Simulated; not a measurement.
# Pd3Te6, PBE: a self-consistent calculation at fixed positions

Program: an electronic-structure code (development build), plane waves with its own PAW datasets. The cell is a known structure type with other elements put in, at an estimated volume. It was generated, and needn't be a real material.

## Input

Lengths are in Å, energies in eV and positions fractional. Keys for the starting density, mixing and convergence are left out.

```yaml
crystal:
  lattice:
    - [6.487375, 0.0, 0.0]
    - [-3.243687, 5.618236, 0.0]
    - [0.0, 0.0, 7.175136]
  atoms:
    - { symbol: Pd, position: [0.47, 0.0, 0.3333] }
    - { symbol: Pd, position: [0.0, 0.47, 0.66663] }
    - { symbol: Pd, position: [0.53, 0.53, 0.99997] }
    - { symbol: Te, position: [0.419, 0.269, 0.213] }
    - { symbol: Te, position: [0.731, 0.15, 0.54633] }
    - { symbol: Te, position: [0.85, 0.581, 0.87967] }
    - { symbol: Te, position: [0.269, 0.419, 0.787] }
    - { symbol: Te, position: [0.15, 0.731, 0.45367] }
    - { symbol: Te, position: [0.581, 0.85, 0.12033] }
kpoints:
  mp_grid: { grid: [3, 3, 3], shift: [0.0, 0.0, 0.5] }
magnetization:
  spin_polarized: false
scf:
  occupations: { method: cold, width: 0.0535 }
  lower_state_search: "off"
hamiltonian:
  pseudopotentials: { kind: paw }
  xc: pbe
basis:
  ecutwfc: 420
```

## Result

- Free energy: -62772.2525 eV per cell, -6974.6947 eV per atom (its zero depends on the PAW datasets)
- Energy extrapolated to zero smearing: -62772.2501 eV per cell
- Valence electrons: 150
- k-points at the start of the run: 8
- Spin: not polarised

Electrons near each atom are the smooth valence density's integral over a sphere (radii in Å: Pd 1.40, Te 1.40). The spheres may overlap, only waves up to 11 Å⁻¹ are summed, and the values aren't ionic charges.

| Atom | Electrons |
|---|---|
| Pd 1 | 19.18 |
| Pd 2 | 19.18 |
| Pd 3 | 19.19 |
| Te 4 | 14.97 |
| Te 5 | 14.98 |
| Te 6 | 14.98 |
| Te 7 | 14.98 |
| Te 8 | 14.97 |
| Te 9 | 14.98 |

Long-wave Fourier components of the smooth valence density, as its integral over the cell times exp(-iG·r), in electrons:

| h k l | d, Å | Re | Im |
|---|---|---|---|
| 0 1 0 | 5.618 | -25.9 | 0.00 |
| 1 0 0 | 5.618 | -25.9 | 0.00 |
| 1 -1 0 | 5.618 | -25.9 | 0.00 |
| 0 1 1 | 4.423 | -19.7 | -34.2 |
| 0 1 -1 | 4.423 | -30.4 | 52.7 |
| 1 0 1 | 4.423 | -30.4 | 52.7 |
| 1 0 -1 | 4.423 | -19.8 | -34.2 |
| 1 -1 1 | 4.423 | 39.5 | 0.00 |
| 1 -1 -1 | 4.423 | 60.8 | -0.01 |
| 1 -2 0 | 3.244 | -23.8 | 14.6 |
| 1 1 0 | 3.244 | -23.8 | 14.6 |
| 2 -1 0 | 3.244 | -23.8 | -14.6 |
| 0 1 2 | 3.024 | -10.0 | 17.4 |
| 0 1 -2 | 3.024 | 10.7 | 18.5 |

This state isn't known to be the ground state.
